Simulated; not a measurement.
# EuMo6S8, a composed functional: a self-consistent calculation at fixed positions

Program: an electronic-structure code (development build), plane waves with its own PAW datasets. The cell is disordered. It was generated, and needn't be a real material.

## Input

Lengths are in Å, energies in eV and positions fractional. Keys for the starting density, mixing and convergence are left out.

```yaml
crystal:
  lattice:
    - [5.376167, 1.276196, -0.561801]
    - [-0.651272, 7.02361, -0.605809]
    - [-0.528242, 1.839497, 7.286818]
  atoms:
    - { symbol: Eu, position: [0.381402, 0.939159, 0.66068] }
    - { symbol: Mo, position: [0.731911, 0.544368, 0.80373] }
    - { symbol: Mo, position: [0.565755, 0.740538, 0.081732] }
    - { symbol: Mo, position: [0.180737, 0.561242, 0.34813] }
    - { symbol: Mo, position: [0.222326, 0.994011, 0.236769] }
    - { symbol: Mo, position: [0.55402, 0.20681, 0.031392] }
    - { symbol: Mo, position: [0.894829, 0.031164, 0.821114] }
    - { symbol: S, position: [0.086503, 0.290482, 0.975457] }
    - { symbol: S, position: [0.783149, 0.934957, 0.300395] }
    - { symbol: S, position: [0.523781, 0.303284, 0.654056] }
    - { symbol: S, position: [0.947989, 0.771666, 0.58709] }
    - { symbol: S, position: [0.594009, 0.685777, 0.435852] }
    - { symbol: S, position: [0.155865, 0.458688, 0.698577] }
    - { symbol: S, position: [0.842954, 0.383392, 0.508683] }
    - { symbol: S, position: [0.882843, 0.347939, 0.216547] }
kpoints:
  mp_grid: { grid: [4, 3, 3], shift: [0.5, 0.5, 0.5] }
magnetization:
  spin_polarized: false
scf:
  occupations: { method: fermi_dirac }
  lower_state_search: "off"
hamiltonian:
  pseudopotentials: { kind: paw }
  xc: { exchange: { rpw86: 0.44, b88: 0.56 }, correlation: pbesol }
basis:
  ecutwfc: 420
```

## Result

- Free energy: -46048.9556 eV per cell, -3069.9304 eV per atom (its zero depends on the PAW datasets)
- Energy extrapolated to zero smearing: -46048.4032 eV per cell
- Valence electrons: 149
- k-points at the start of the run: 18
- Spin: not polarised

Electrons near each atom are the smooth valence density's integral over a sphere (radii in Å: Eu 1.40, Mo 1.40, S 1.32). The spheres may overlap, only waves up to 11 Å⁻¹ are summed, and the values aren't ionic charges.

| Atom | Electrons |
|---|---|
| Eu 1 | 14.85 |
| Mo 2 | 12.58 |
| Mo 3 | 12.32 |
| Mo 4 | 12.35 |
| Mo 5 | 12.40 |
| Mo 6 | 12.43 |
| Mo 7 | 12.37 |
| S 8 | 5.60 |
| S 9 | 5.48 |
| S 10 | 5.59 |
| S 11 | 5.57 |
| S 12 | 5.62 |
| S 13 | 5.62 |
| S 14 | 5.60 |
| S 15 | 5.45 |

Long-wave Fourier components of the smooth valence density, as its integral over the cell times exp(-iG·r), in electrons:

| h k l | d, Å | Re | Im |
|---|---|---|---|
| 0 0 1 | 7.359 | 4.17 | 5.54 |
| 0 1 0 | 6.881 | 6.36 | 5.30 |
| 0 1 1 | 5.567 | 12.8 | -12.4 |
| 1 0 0 | 5.441 | -7.59 | 5.74 |
| 1 0 -1 | 4.694 | 4.79 | 15.4 |
| 1 1 0 | 4.669 | -4.42 | -17.2 |
| 0 1 -1 | 4.617 | 2.58 | -13.8 |
| 1 0 1 | 4.113 | -22.5 | 12.1 |
| 1 1 1 | 3.957 | 4.52 | -3.14 |
| 1 -1 0 | 3.955 | -7.81 | -3.07 |
| 1 1 -1 | 3.929 | 0.09 | -3.97 |
| 1 -1 -1 | 3.829 | 2.24 | -0.75 |
| 0 0 2 | 3.679 | -15.9 | -5.87 |
| 0 1 2 | 3.528 | -8.07 | -19.2 |

This state isn't known to be the ground state.
